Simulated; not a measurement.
# Al2C2Mg, r2SCAN: a self-consistent calculation at fixed positions

Program: an electronic-structure code (development build), plane waves with its own PAW datasets. The cell matches entry 4030910 of the Crystallography Open Database, at 1.049 times its volume per atom.

## Input

Lengths are in Å, energies in eV and positions fractional. Keys for the starting density, mixing and convergence are left out.

```yaml
crystal:
  lattice:
    - [3.430854, 0.0, 0.0]
    - [-1.715427, 2.971209, 0.0]
    - [0.0, 0.0, 5.909766]
  atoms:
    - { symbol: Al, position: [0.33333, 0.66667, 0.3773] }
    - { symbol: Al, position: [0.66667, 0.33333, 0.6227] }
    - { symbol: C, position: [0.33333, 0.66667, 0.7346] }
    - { symbol: C, position: [0.66667, 0.33333, 0.2654] }
    - { symbol: Mg, position: [0.0, 0.0, 0.0] }
kpoints:
  mp_grid: { grid: [6, 6, 3], shift: [0.0, 0.0, 0.5] }
magnetization:
  spin_polarized: false
scf:
  occupations: { method: fermi_dirac }
  lower_state_search: "off"
hamiltonian:
  pseudopotentials: { kind: paw }
  xc: r2scan
basis:
  ecutwfc: 500
```

## Result

- Free energy: -3510.9557 eV per cell, -702.1911 eV per atom (its zero depends on the PAW datasets)
- Energy extrapolated to zero smearing: -3510.9557 eV per cell
- Valence electrons: 24
- k-points at the start of the run: 17
- Spin: not polarised

Electrons near each atom are the smooth valence density's integral over a sphere (radii in Å: Al 1.40, C 1.06, Mg 1.40). The spheres may overlap, only waves up to 11 Å⁻¹ are summed, and the values aren't ionic charges.

| Atom | Electrons |
|---|---|
| Al 1 | 2.91 |
| Al 2 | 2.91 |
| C 3 | 3.87 |
| C 4 | 3.87 |
| Mg 5 | 8.91 |

Long-wave Fourier components of the smooth valence density, as its integral over the cell times exp(-iG·r), in electrons:

| h k l | d, Å | Re | Im |
|---|---|---|---|
| 0 0 1 | 5.910 | 5.35 | 0.00 |
| 1 0 0 | 2.971 | 4.04 | 0.00 |
| 0 1 0 | 2.971 | 4.04 | 0.00 |
| 1 -1 0 | 2.971 | 4.04 | 0.00 |
| 0 0 2 | 2.955 | 2.19 | 0.00 |
| 1 0 1 | 2.655 | 10.6 | 0.00 |
| 1 0 -1 | 2.655 | 3.72 | 0.00 |
| 0 1 1 | 2.655 | 3.72 | 0.00 |
| 0 1 -1 | 2.655 | 10.6 | 0.00 |
| 1 -1 1 | 2.655 | 3.72 | 0.00 |
| 1 -1 -1 | 2.655 | 10.6 | 0.00 |
| 0 1 2 | 2.095 | 7.76 | 0.00 |
| 0 1 -2 | 2.095 | 6.57 | 0.00 |
| 1 0 2 | 2.095 | 6.57 | 0.00 |

This state isn't known to be the ground state.
